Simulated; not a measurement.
# Au2Bi4S8K2, PBE: a self-consistent calculation at fixed positions

Program: an electronic-structure code (development build), plane waves with its own PAW datasets. The cell is a known structure type with other elements put in, then strained and with its atoms displaced. It was generated, and needn't be a real material.

## Input

Lengths are in Å, energies in eV and positions fractional. Keys for the starting density, mixing and convergence are left out.

```yaml
crystal:
  lattice:
    - [4.033211, -0.009176, 0.024712]
    - [2.032292, -6.862355, -0.030404]
    - [-0.087496, -0.088556, -13.978875]
  atoms:
    - { symbol: Au, position: [0.126323, 0.744544, 0.5315] }
    - { symbol: Au, position: [0.852128, 0.283711, 0.021558] }
    - { symbol: Bi, position: [0.388966, 0.242967, 0.813088] }
    - { symbol: Bi, position: [0.630229, 0.769253, 0.324021] }
    - { symbol: S, position: [0.267345, 0.509308, 0.354091] }
    - { symbol: S, position: [0.723812, 0.538081, 0.863196] }
    - { symbol: S, position: [0.30218, 0.481504, 0.640604] }
    - { symbol: S, position: [0.757678, 0.503686, 0.139634] }
    - { symbol: Bi, position: [0.716231, 0.694076, 0.707014] }
    - { symbol: Bi, position: [0.316052, 0.309532, 0.209206] }
    - { symbol: S, position: [0.063791, 0.961318, 0.77583] }
    - { symbol: S, position: [0.990127, 0.01553, 0.260574] }
    - { symbol: K, position: [0.118024, 0.806497, 0.994793] }
    - { symbol: K, position: [0.869331, 0.251568, 0.49111] }
    - { symbol: S, position: [0.45277, 0.148984, 0.996596] }
    - { symbol: S, position: [0.605472, 0.873296, 0.514712] }
kpoints:
  mp_grid: { grid: [5, 3, 2], shift: [0.5, 0.5, 0.0] }
magnetization:
  spin_polarized: false
scf:
  occupations: { method: fermi_dirac, width: 0.0269 }
  lower_state_search: "off"
hamiltonian:
  pseudopotentials: { kind: paw }
  xc: pbe
basis:
  ecutwfc: 420
```

## Result

- Free energy: -86180.7469 eV per cell, -5386.2967 eV per atom (its zero depends on the PAW datasets)
- Energy extrapolated to zero smearing: -86180.7469 eV per cell
- Valence electrons: 164
- k-points at the start of the run: 16
- Spin: not polarised

Electrons near each atom are the smooth valence density's integral over a sphere (radii in Å: Au 1.40, Bi 1.40, S 1.32, K 1.40). The spheres may overlap, only waves up to 11 Å⁻¹ are summed, and the values aren't ionic charges.

| Atom | Electrons |
|---|---|
| Au 1 | 18.38 |
| Au 2 | 18.34 |
| Bi 3 | 12.64 |
| Bi 4 | 12.68 |
| S 5 | 5.43 |
| S 6 | 5.37 |
| S 7 | 5.49 |
| S 8 | 5.57 |
| Bi 9 | 12.82 |
| Bi 10 | 12.82 |
| S 11 | 5.26 |
| S 12 | 5.28 |
| K 13 | 7.84 |
| K 14 | 7.83 |
| S 15 | 5.76 |
| S 16 | 5.87 |

Long-wave Fourier components of the smooth valence density, as its integral over the cell times exp(-iG·r), in electrons:

| h k l | d, Å | Re | Im |
|---|---|---|---|
| 0 0 1 | 13.977 | -0.01 | 1.72 |
| 0 0 2 | 6.989 | 4.90 | -1.67 |
| 0 1 0 | 6.857 | -12.1 | 1.26 |
| 0 1 1 | 6.187 | -9.14 | -40.4 |
| 0 1 -1 | 6.126 | 7.24 | -41.0 |
| 0 1 2 | 4.926 | 5.49 | 7.72 |
| 0 1 -2 | 4.864 | 4.78 | -8.92 |
| 0 0 3 | 4.659 | 1.75 | 2.74 |
| 0 1 3 | 3.877 | -7.82 | 13.9 |
| 1 1 0 | 3.874 | 0.73 | 2.28 |
| 1 0 0 | 3.864 | 5.39 | 3.18 |
| 0 1 -3 | 3.831 | 5.93 | 10.3 |
| 1 1 -1 | 3.741 | 5.15 | -11.2 |
| 1 0 -1 | 3.739 | -0.47 | 7.63 |

This state isn't known to be the ground state.
